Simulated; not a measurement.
# Rb2F6Be, PBE: a self-consistent calculation at fixed positions

Program: an electronic-structure code (development build), plane waves with its own PAW datasets. The cell is a known structure type with other elements put in, at an estimated volume. It was generated, and needn't be a real material.

## Input

Lengths are in Å, energies in eV and positions fractional. Keys for the starting density, mixing and convergence are left out.

```yaml
crystal:
  lattice:
    - [5.79708, 0.0, 0.0]
    - [-2.89854, 5.020421, 0.0]
    - [0.0, 0.0, 4.771136]
  atoms:
    - { symbol: Rb, position: [0.3333, 0.6667, 0.695] }
    - { symbol: Rb, position: [0.6667, 0.3333, 0.305] }
    - { symbol: F, position: [0.144, 0.856, 0.213] }
    - { symbol: F, position: [0.144, 0.288, 0.213] }
    - { symbol: F, position: [0.712, 0.856, 0.213] }
    - { symbol: F, position: [0.856, 0.144, 0.787] }
    - { symbol: F, position: [0.288, 0.144, 0.787] }
    - { symbol: F, position: [0.856, 0.712, 0.787] }
    - { symbol: Be, position: [0.0, 0.0, 0.0] }
kpoints:
  mp_grid: { grid: [4, 4, 4], shift: [0.0, 0.0, 0.0] }
magnetization:
  spin_polarized: false
scf:
  occupations: { method: fermi_dirac, width: 0.0787 }
  lower_state_search: "off"
hamiltonian:
  pseudopotentials: { kind: paw }
  xc: pbe
basis:
  ecutwfc: 420
```

## Result

- Free energy: -11480.4867 eV per cell, -1275.6096 eV per atom (its zero depends on the PAW datasets)
- Energy extrapolated to zero smearing: -11480.3349 eV per cell
- Valence electrons: 62
- k-points at the start of the run: 24
- Spin: not polarised

Electrons near each atom are the smooth valence density's integral over a sphere (radii in Å: Rb 1.40, F 0.96, Be 1.31). The spheres may overlap, only waves up to 11 Å⁻¹ are summed, and the values aren't ionic charges.

| Atom | Electrons |
|---|---|
| Rb 1 | 7.46 |
| Rb 2 | 7.46 |
| F 3 | 6.59 |
| F 4 | 6.59 |
| F 5 | 6.59 |
| F 6 | 6.59 |
| F 7 | 6.59 |
| F 8 | 6.59 |
| Be 9 | 3.56 |

Long-wave Fourier components of the smooth valence density, as its integral over the cell times exp(-iG·r), in electrons:

| h k l | d, Å | Re | Im |
|---|---|---|---|
| 0 1 0 | 5.020 | 7.50 | 0.00 |
| 1 0 0 | 5.020 | 7.50 | 0.00 |
| 1 -1 0 | 5.020 | 7.50 | 0.00 |
| 0 0 1 | 4.771 | 5.55 | 0.00 |
| 1 0 1 | 3.458 | 6.12 | 0.00 |
| 1 0 -1 | 3.458 | 3.73 | 0.00 |
| 0 1 1 | 3.458 | 3.73 | 0.00 |
| 0 1 -1 | 3.458 | 6.12 | 0.00 |
| 1 -1 1 | 3.458 | 3.74 | 0.00 |
| 1 -1 -1 | 3.458 | 6.11 | 0.00 |
| 1 1 0 | 2.898 | -0.40 | 0.00 |
| 2 -1 0 | 2.898 | -0.40 | 0.00 |
| 1 -2 0 | 2.898 | -0.40 | 0.00 |
| 0 2 0 | 2.510 | -16.2 | 0.00 |

This state isn't known to be the ground state.
